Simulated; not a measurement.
# Li2Mn4O8, PBE: a self-consistent calculation at fixed positions

Program: an electronic-structure code (development build), plane waves with its own PAW datasets. The cell matches entry 1513962 of the Crystallography Open Database, at 1.013 times its volume per atom.

## Input

Lengths are in Å, energies in eV and positions fractional. Keys for the starting density, mixing and convergence are left out.

```yaml
crystal:
  lattice:
    - [0.0, 4.14041077, 4.14041077]
    - [4.14041077, 0.0, 4.14041077]
    - [4.14041077, 4.14041077, 0.0]
  atoms:
    - { symbol: Li, position: [0.125, 0.125, 0.125] }
    - { symbol: Li, position: [0.875, 0.875, 0.875] }
    - { symbol: Mn, position: [0.5, 0.5, 0.5] }
    - { symbol: Mn, position: [0.0, 0.5, 0.5] }
    - { symbol: Mn, position: [0.5, 0.5, 0.0] }
    - { symbol: Mn, position: [0.5, 0.0, 0.5] }
    - { symbol: O, position: [0.261, 0.261, 0.261] }
    - { symbol: O, position: [0.283, 0.739, 0.739] }
    - { symbol: O, position: [0.261, 0.261, 0.717] }
    - { symbol: O, position: [0.739, 0.283, 0.739] }
    - { symbol: O, position: [0.717, 0.261, 0.261] }
    - { symbol: O, position: [0.739, 0.739, 0.739] }
    - { symbol: O, position: [0.261, 0.717, 0.261] }
    - { symbol: O, position: [0.739, 0.739, 0.283] }
kpoints:
  mp_grid: { grid: [4, 4, 4], shift: [0.0, 0.0, 0.0] }
magnetization:
  spin_polarized: true
scf:
  occupations: { method: fermi_dirac }
hamiltonian:
  pseudopotentials: { kind: paw }
  xc: pbe
total_charge: -1
basis:
  ecutwfc: 420
```

## Result

- Free energy: -20540.5062 eV per cell, -1467.1790 eV per atom (its zero depends on the PAW datasets)
- Energy extrapolated to zero smearing: -20540.3779 eV per cell
- Valence electrons: 115
- k-points at the start of the run: 8
- Spin: collinear
- Total spin moment of the cell: about 9.1 μB

Electrons near each atom are the smooth valence density's integral over a sphere (radii in Å: Li 1.40, Mn 1.40, O 0.95). The spheres may overlap, only waves up to 11 Å⁻¹ are summed, and the values aren't ionic charges. The spin moments are the program's own, from other spheres that don't overlap.

| Atom | Electrons | Spin moment, μB |
|---|---|---|
| Li 1 | 3.67 | 0.01 |
| Li 2 | 3.67 | 0.01 |
| Mn 3 | 15.34 | 1.96 |
| Mn 4 | 15.34 | 1.96 |
| Mn 5 | 15.34 | 1.96 |
| Mn 6 | 15.34 | 1.96 |
| O 7 | 5.71 | 0.02 |
| O 8 | 5.71 | 0.02 |
| O 9 | 5.71 | 0.02 |
| O 10 | 5.71 | 0.02 |
| O 11 | 5.71 | 0.02 |
| O 12 | 5.71 | 0.02 |
| O 13 | 5.71 | 0.02 |
| O 14 | 5.71 | 0.02 |

Long-wave Fourier components of the smooth valence density, as its integral over the cell times exp(-iG·r), in electrons:

| h k l | d, Å | Re | Im |
|---|---|---|---|
| 0 0 1 | 4.781 | -26.3 | 0.00 |
| 0 1 0 | 4.781 | -26.3 | 0.00 |
| 1 0 0 | 4.781 | -26.3 | 0.00 |
| 1 1 1 | 4.781 | 26.3 | 0.00 |
| 0 1 -1 | 2.928 | 4.36 | 0.00 |
| 1 0 -1 | 2.928 | 4.36 | 0.00 |
| 1 1 2 | 2.928 | -4.36 | 0.00 |
| 1 -1 0 | 2.928 | 4.36 | 0.00 |
| 1 2 1 | 2.928 | -4.36 | 0.00 |
| 2 1 1 | 2.928 | -4.36 | 0.00 |
| 0 1 2 | 2.497 | -19.6 | 0.00 |
| 0 2 1 | 2.497 | -19.6 | 0.00 |
| 1 0 2 | 2.497 | -19.6 | 0.00 |
| 1 -1 1 | 2.497 | 19.6 | 0.00 |

This state isn't known to be the ground state.
